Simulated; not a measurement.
# Gd3Ag3Sn3, PBE: a self-consistent calculation at fixed positions

Program: an electronic-structure code (development build), plane waves with its own PAW datasets. The cell is a known structure type with other elements put in, then strained and with its atoms displaced. It was generated, and needn't be a real material.

## Input

Lengths are in Å, energies in eV and positions fractional. Keys for the starting density, mixing and convergence are left out.

```yaml
crystal:
  lattice:
    - [7.788759, -0.102408, 0.00924]
    - [-3.983067, 6.679614, -0.026282]
    - [0.00546, -0.01478, 4.433197]
  atoms:
    - { symbol: Gd, position: [0.427936, 0.009808, 0.996605] }
    - { symbol: Gd, position: [0.564832, 0.560425, 0.015862] }
    - { symbol: Gd, position: [0.95798, 0.425281, 0.987167] }
    - { symbol: Ag, position: [0.734116, 0.992091, 0.480337] }
    - { symbol: Ag, position: [0.274967, 0.272104, 0.53387] }
    - { symbol: Ag, position: [0.998077, 0.770392, 0.494334] }
    - { symbol: Sn, position: [0.62615, 0.324099, 0.512566] }
    - { symbol: Sn, position: [0.337173, 0.616093, 0.523863] }
    - { symbol: Sn, position: [0.960593, 0.005215, 0.876499] }
kpoints:
  mp_grid: { grid: [3, 3, 4], shift: [0.0, 0.0, 0.0] }
magnetization:
  spin_polarized: false
scf:
  occupations: { method: fermi_dirac }
  lower_state_search: "off"
hamiltonian:
  pseudopotentials: { kind: paw }
  xc: pbe
basis:
  ecutwfc: 420
```

## Result

- Free energy: -68822.6814 eV per cell, -7646.9646 eV per atom (its zero depends on the PAW datasets)
- Energy extrapolated to zero smearing: -68821.3612 eV per cell
- Valence electrons: 153
- k-points at the start of the run: 19
- Spin: not polarised

Electrons near each atom are the smooth valence density's integral over a sphere (radii in Å: Gd 1.40, Ag 1.40, Sn 1.40). The spheres may overlap, only waves up to 11 Å⁻¹ are summed, and the values aren't ionic charges.

| Atom | Electrons |
|---|---|
| Gd 1 | 15.80 |
| Gd 2 | 15.90 |
| Gd 3 | 15.79 |
| Ag 4 | 18.13 |
| Ag 5 | 18.30 |
| Ag 6 | 18.02 |
| Sn 7 | 12.53 |
| Sn 8 | 12.46 |
| Sn 9 | 12.40 |

Long-wave Fourier components of the smooth valence density, as the integral over the cell of the density times exp(-iG·r), in electrons:

| h k l | d, Å | Re | Im |
|---|---|---|---|
| 1 -1 0 | 6.793 | 11.2 | -1.29 |
| 1 0 0 | 6.637 | -3.69 | 5.09 |
| 0 1 0 | 6.627 | 1.71 | -4.56 |
| 0 0 1 | 4.433 | -19.2 | 10.8 |
| 2 -1 0 | 3.893 | -4.97 | -10.5 |
| 1 -2 0 | 3.887 | -1.45 | 4.59 |
| 1 1 0 | 3.799 | 1.93 | 19.2 |
| 1 -1 1 | 3.722 | -15.7 | 4.57 |
| 1 -1 -1 | 3.703 | -13.0 | -8.55 |
| 0 1 -1 | 3.696 | -10.4 | -4.42 |
| 1 0 -1 | 3.689 | -7.07 | -1.14 |
| 1 0 1 | 3.684 | 1.20 | 11.4 |
| 0 1 1 | 3.674 | -1.52 | 2.67 |
| 2 -2 0 | 3.396 | 6.93 | 6.14 |

This state isn't known to be the ground state. Spin polarisation was switched off, and a magnetic state may lie much lower.
